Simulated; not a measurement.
# Tl2Se4Al2, r2SCAN: a self-consistent calculation at fixed positions

Program: an electronic-structure code (development build), plane waves with its own PAW datasets. The cell matches entry 7221238 of the Crystallography Open Database, at 1.018 times its volume per atom.

## Input

Lengths are in Å, energies in eV and positions fractional. Keys for the starting density, mixing and convergence are left out.

```yaml
crystal:
  lattice:
    - [-4.0892723, 4.0892723, 3.18099216]
    - [4.0892723, -4.0892723, 3.18099216]
    - [4.0892723, 4.0892723, -3.18099216]
  atoms:
    - { symbol: Tl, position: [0.25, 0.25, 0.0] }
    - { symbol: Tl, position: [0.75, 0.75, 0.0] }
    - { symbol: Se, position: [0.6667, 0.1667, 0.8334] }
    - { symbol: Se, position: [0.1667, 0.3333, 0.5] }
    - { symbol: Se, position: [0.3333, 0.8333, 0.1666] }
    - { symbol: Se, position: [0.8333, 0.6667, 0.5] }
    - { symbol: Al, position: [0.75, 0.25, 0.5] }
    - { symbol: Al, position: [0.25, 0.75, 0.5] }
kpoints:
  mp_grid: { grid: [4, 4, 3], shift: [0.0, 0.0, 0.0] }
magnetization:
  spin_polarized: false
scf:
  occupations: { method: fermi_dirac }
  lower_state_search: "off"
hamiltonian:
  pseudopotentials: { kind: paw }
  xc: r2scan
total_charge: 2
basis:
  ecutwfc: 500
```

## Result

- Free energy: -45929.0555 eV per cell, -5741.1319 eV per atom (its zero depends on the PAW datasets)
- Energy extrapolated to zero smearing: -45928.9459 eV per cell
- Valence electrons: 94
- k-points at the start of the run: 17
- Spin: not polarised

Electrons near each atom are the smooth valence density's integral over a sphere (radii in Å: Tl 1.40, Se 1.40, Al 1.40). The spheres may overlap, only waves up to 11 Å⁻¹ are summed, and the values aren't ionic charges.

| Atom | Electrons |
|---|---|
| Tl 1 | 11.00 |
| Tl 2 | 11.00 |
| Se 3 | 14.87 |
| Se 4 | 14.87 |
| Se 5 | 14.87 |
| Se 6 | 14.87 |
| Al 7 | 1.92 |
| Al 8 | 1.92 |

Long-wave Fourier components of the smooth valence density, as its integral over the cell times exp(-iG·r), in electrons:

| h k l | d, Å | Re | Im |
|---|---|---|---|
| 0 0 1 | 5.783 | 3.37 | 0.00 |
| 1 -1 0 | 5.783 | 3.37 | 0.00 |
| 1 -1 1 | 4.089 | -5.54 | 0.00 |
| 1 -1 -1 | 4.089 | -5.54 | 0.00 |
| 1 1 -1 | 3.181 | 29.4 | 0.00 |
| 0 1 1 | 3.171 | 33.8 | 0.00 |
| 0 1 -2 | 3.171 | -33.8 | 0.00 |
| 1 0 -2 | 3.171 | 33.8 | 0.00 |
| 1 -2 0 | 3.171 | -33.8 | 0.00 |
| 1 -2 1 | 3.171 | 33.8 | 0.00 |
| 2 -1 0 | 3.171 | 33.8 | 0.00 |
| 2 -1 -1 | 3.171 | -33.8 | 0.00 |
| 1 0 1 | 3.171 | -33.8 | 0.00 |
| 0 0 2 | 2.892 | 24.5 | 0.00 |

This state isn't known to be the ground state.
